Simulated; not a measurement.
# Ni2O5Br2Sr3, r2SCAN +U: a self-consistent calculation at fixed positions

Program: an electronic-structure code (development build), plane waves with its own PAW datasets. The cell is a known structure type with other elements put in, at an estimated volume. It was generated, and needn't be a real material.

## Input

Lengths are in Å, energies in eV and positions fractional. Keys for the starting density, mixing and convergence are left out.

```yaml
crystal:
  lattice:
    - [0.0, 3.858232, 0.0]
    - [3.858232, 0.0, 0.0]
    - [1.929116, 1.929116, -12.20479]
  atoms:
    - { symbol: Ni, position: [0.92295, 0.92295, 0.1541] }
    - { symbol: Ni, position: [0.07705, 0.07705, 0.8459] }
    - { symbol: O, position: [0.0, 0.0, 0.0] }
    - { symbol: O, position: [0.41182, 0.91182, 0.17636] }
    - { symbol: O, position: [0.91182, 0.41182, 0.17636] }
    - { symbol: O, position: [0.58818, 0.08818, 0.82364] }
    - { symbol: O, position: [0.08818, 0.58818, 0.82364] }
    - { symbol: Br, position: [0.79525, 0.79525, 0.4095] }
    - { symbol: Br, position: [0.20475, 0.20475, 0.5905] }
    - { symbol: Sr, position: [0.5, 0.5, 0.0] }
    - { symbol: Sr, position: [0.34453, 0.34453, 0.31094] }
    - { symbol: Sr, position: [0.65547, 0.65547, 0.68906] }
kpoints:
  mp_grid: { grid: [5, 5, 2], shift: [0.0, 0.0, 0.0] }
magnetization:
  spin_polarized: false
scf:
  occupations: { method: fermi_dirac }
  lower_state_search: "off"
hamiltonian:
  pseudopotentials: { kind: paw }
  xc: r2scan
  hubbard:
    projectors: all-electron-ortho-atomic
    sites:
      - { species: Ni, l: d, u_eff: 4.5 }
      - { species: O, l: p, u_eff: 6.17 }
basis:
  ecutwfc: 500
```

## Result

- Free energy: -30782.3015 eV per cell, -2565.1918 eV per atom (its zero depends on the PAW datasets)
- Energy extrapolated to zero smearing: -30782.2983 eV per cell
- Valence electrons: 110
- k-points at the start of the run: 18
- Spin: not polarised

Electrons near each atom are the smooth valence density's integral over a sphere (radii in Å: Ni 1.38, O 0.95, Br 1.40, Sr 1.40). The spheres may overlap, only waves up to 11 Å⁻¹ are summed, and the values aren't ionic charges.

| Atom | Electrons |
|---|---|
| Ni 1 | 18.14 |
| Ni 2 | 18.14 |
| O 3 | 5.72 |
| O 4 | 5.76 |
| O 5 | 5.76 |
| O 6 | 5.76 |
| O 7 | 5.76 |
| Br 8 | 6.25 |
| Br 9 | 6.25 |
| Sr 10 | 7.93 |
| Sr 11 | 8.09 |
| Sr 12 | 8.09 |

Eigenvalues of the Hubbard occupation matrices (for one spin):

- Ni 1 3d: 0.35 0.74 0.99 0.99 1.00
- Ni 2 3d: 0.35 0.74 0.99 0.99 1.00
- O 3 2p: 0.63 0.97 0.97
- O 4 2p: 0.77 0.93 0.96
- O 5 2p: 0.77 0.93 0.96
- O 6 2p: 0.77 0.93 0.96
- O 7 2p: 0.77 0.93 0.96

Long-wave Fourier components of the smooth valence density, as its integral over the cell times exp(-iG·r), in electrons:

| h k l | d, Å | Re | Im |
|---|---|---|---|
| 0 0 1 | 12.205 | 27.6 | 0.00 |
| 0 0 2 | 6.102 | -18.7 | 0.00 |
| 0 0 3 | 4.068 | -25.9 | 0.00 |
| 0 1 0 | 3.811 | 20.8 | 0.00 |
| 0 1 1 | 3.811 | 20.8 | 0.00 |
| 1 0 0 | 3.811 | 20.8 | 0.00 |
| 1 0 1 | 3.811 | 20.8 | 0.00 |
| 0 1 2 | 3.486 | 8.02 | 0.00 |
| 0 1 -1 | 3.486 | 8.02 | 0.00 |
| 1 0 2 | 3.486 | 8.02 | 0.00 |
| 1 0 -1 | 3.486 | 8.02 | 0.00 |
| 0 0 4 | 3.051 | -19.3 | 0.00 |
| 0 1 3 | 3.027 | -15.9 | 0.00 |
| 0 1 -2 | 3.027 | -15.9 | 0.00 |

This state isn't known to be the ground state.
